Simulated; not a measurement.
# Ni2Se2Tl, PBE: a self-consistent calculation at fixed positions

Program: an electronic-structure code (development build), plane waves with its own PAW datasets. The cell is a crystal's, with a point defect. It was generated, and needn't be a real material.

## Input

Lengths are in Å, energies in eV and positions fractional. Keys for the starting density, mixing and convergence are left out.

```yaml
crystal:
  lattice:
    - [-0.01444, 3.808016, 0.013214]
    - [3.803747, -0.01444, -0.014047]
    - [1.919015, 1.87387, -6.608058]
  atoms:
    - { symbol: Ni, position: [0.745858, 0.228992, 0.513358], spin: 2.0 }
    - { symbol: Ni, position: [0.280675, 0.741348, 0.493726], spin: 2.0 }
    - { symbol: Se, position: [0.346068, 0.420747, 0.275069] }
    - { symbol: Tl, position: [0.640416, 0.630004, 0.721123] }
    - { symbol: Se, position: [0.99305, 0.007655, 7.3e-05] }
kpoints:
  mp_grid: { grid: [5, 5, 3], shift: [0.0, 0.5, 0.0] }
magnetization:
  spin_polarized: true
scf:
  occupations: { method: gaussian, width: 0.0214 }
hamiltonian:
  pseudopotentials: { kind: paw }
  xc: pbe
basis:
  ecutwfc: 420
```

## Result

- Free energy: -34059.5029 eV per cell, -6811.9006 eV per atom (its zero depends on the PAW datasets)
- Energy extrapolated to zero smearing: -34059.5022 eV per cell
- Valence electrons: 81
- k-points at the start of the run: 38
- Spin: collinear
- Total spin moment of the cell: about 0.2 μB

Electrons near each atom are the smooth valence density's integral over a sphere (radii in Å: Ni 1.38, Se 1.40, Tl 1.40). The spheres may overlap, only waves up to 11 Å⁻¹ are summed, and the values aren't ionic charges. The spin moments are the program's own, from other spheres that don't overlap.

| Atom | Electrons | Spin moment, μB |
|---|---|---|
| Ni 1 | 17.92 | 0.05 |
| Ni 2 | 17.97 | 0.05 |
| Se 3 | 15.07 | 0.01 |
| Tl 4 | 11.57 | 0.00 |
| Se 5 | 14.72 | 0.04 |

Long-wave Fourier components of the smooth valence density, as the integral over the cell of the density times exp(-iG·r), in electrons:

| h k l | d, Å | Re | Im |
|---|---|---|---|
| 0 0 1 | 6.607 | -23.3 | -2.66 |
| 1 0 0 | 3.666 | -3.18 | -2.76 |
| 0 1 1 | 3.662 | 3.91 | 4.20 |
| 1 0 1 | 3.652 | -0.49 | 2.39 |
| 0 1 0 | 3.648 | -2.97 | -0.25 |
| 0 0 2 | 3.304 | 21.7 | -0.45 |
| 1 0 -1 | 2.891 | 30.4 | -1.21 |
| 0 1 2 | 2.889 | 24.5 | -1.54 |
| 1 0 2 | 2.871 | 24.9 | 3.60 |
| 0 1 -1 | 2.869 | 19.8 | -5.66 |
| 1 -1 0 | 2.701 | -0.25 | 9.63 |
| 1 1 1 | 2.681 | 0.10 | -2.04 |
| 1 -1 -1 | 2.509 | 26.7 | -0.58 |
| 1 -1 1 | 2.492 | 35.7 | -7.62 |

This state isn't known to be the ground state.
